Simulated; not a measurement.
# SnCoS4Cu, r2SCAN: a self-consistent calculation at fixed positions

Program: an electronic-structure code (development build), plane waves with its own PAW datasets. The cell is a crystal's, with a point defect. It was generated, and needn't be a real material.

## Input

Lengths are in Å, energies in eV and positions fractional. Keys for the starting density, mixing and convergence are left out.

```yaml
crystal:
  lattice:
    - [0.064206, 5.279721, -0.074523]
    - [5.293422, 0.064206, -0.003161]
    - [2.681974, 2.746471, -5.302262]
  atoms:
    - { symbol: Sn, position: [0.53821, 0.489592, 0.000983] }
    - { symbol: Co, position: [0.002681, 0.015745, 0.011623] }
    - { symbol: S, position: [0.391055, 0.354059, 0.735099] }
    - { symbol: S, position: [0.599594, 0.108296, 0.246049] }
    - { symbol: S, position: [0.847738, 0.892396, 0.735069] }
    - { symbol: S, position: [0.093478, 0.587654, 0.321277] }
    - { symbol: Cu, position: [0.734973, 0.267483, 0.506401] }
kpoints:
  mp_grid: { grid: [4, 4, 4], shift: [0.5, 0.0, 0.5] }
magnetization:
  spin_polarized: true
scf:
  occupations: { method: fermi_dirac }
hamiltonian:
  pseudopotentials: { kind: paw }
  xc: r2scan
total_charge: -1
basis:
  ecutwfc: 500
```

## Result

- Free energy: -21417.8971 eV per cell, -3059.6996 eV per atom (its zero depends on the PAW datasets)
- Energy extrapolated to zero smearing: -21417.8930 eV per cell
- Valence electrons: 75
- k-points at the start of the run: 32
- Spin: collinear
- Total spin moment of the cell: about 3.0 μB

Electrons near each atom are the smooth valence density's integral over a sphere (radii in Å: Sn 1.40, Co 1.39, S 1.32, Cu 1.40). The spheres may overlap, only waves up to 11 Å⁻¹ are summed, and the values aren't ionic charges. The spin moments are the program's own, from other spheres that don't overlap.

| Atom | Electrons | Spin moment, μB |
|---|---|---|
| Sn 1 | 12.73 | 0.00 |
| Co 2 | 16.48 | 2.24 |
| S 3 | 5.75 | 0.08 |
| S 4 | 5.73 | 0.06 |
| S 5 | 5.63 | 0.05 |
| S 6 | 5.49 | 0.07 |
| Cu 7 | 19.44 | 0.10 |

Long-wave Fourier components of the smooth valence density, as its integral over the cell times exp(-iG·r), in electrons:

| h k l | d, Å | Re | Im |
|---|---|---|---|
| 0 0 1 | 5.262 | 6.35 | -0.04 |
| 1 0 1 | 4.771 | 3.11 | -15.1 |
| 0 1 1 | 4.729 | 8.00 | 13.2 |
| 0 1 0 | 4.727 | 2.49 | -20.0 |
| 1 0 0 | 4.665 | 1.97 | 19.9 |
| 1 1 1 | 3.783 | 6.82 | -3.50 |
| 1 -1 0 | 3.692 | 6.77 | -4.82 |
| 1 1 2 | 3.102 | 36.2 | -17.0 |
| 1 -1 1 | 3.050 | 35.3 | 10.5 |
| 1 1 0 | 3.042 | 33.1 | 7.56 |
| 1 -1 -1 | 2.995 | 35.0 | -7.13 |
| 1 0 2 | 2.960 | 6.86 | 15.2 |
| 0 1 2 | 2.925 | -0.88 | -18.2 |
| 0 1 -1 | 2.923 | 6.54 | 12.4 |

This state isn't known to be the ground state.
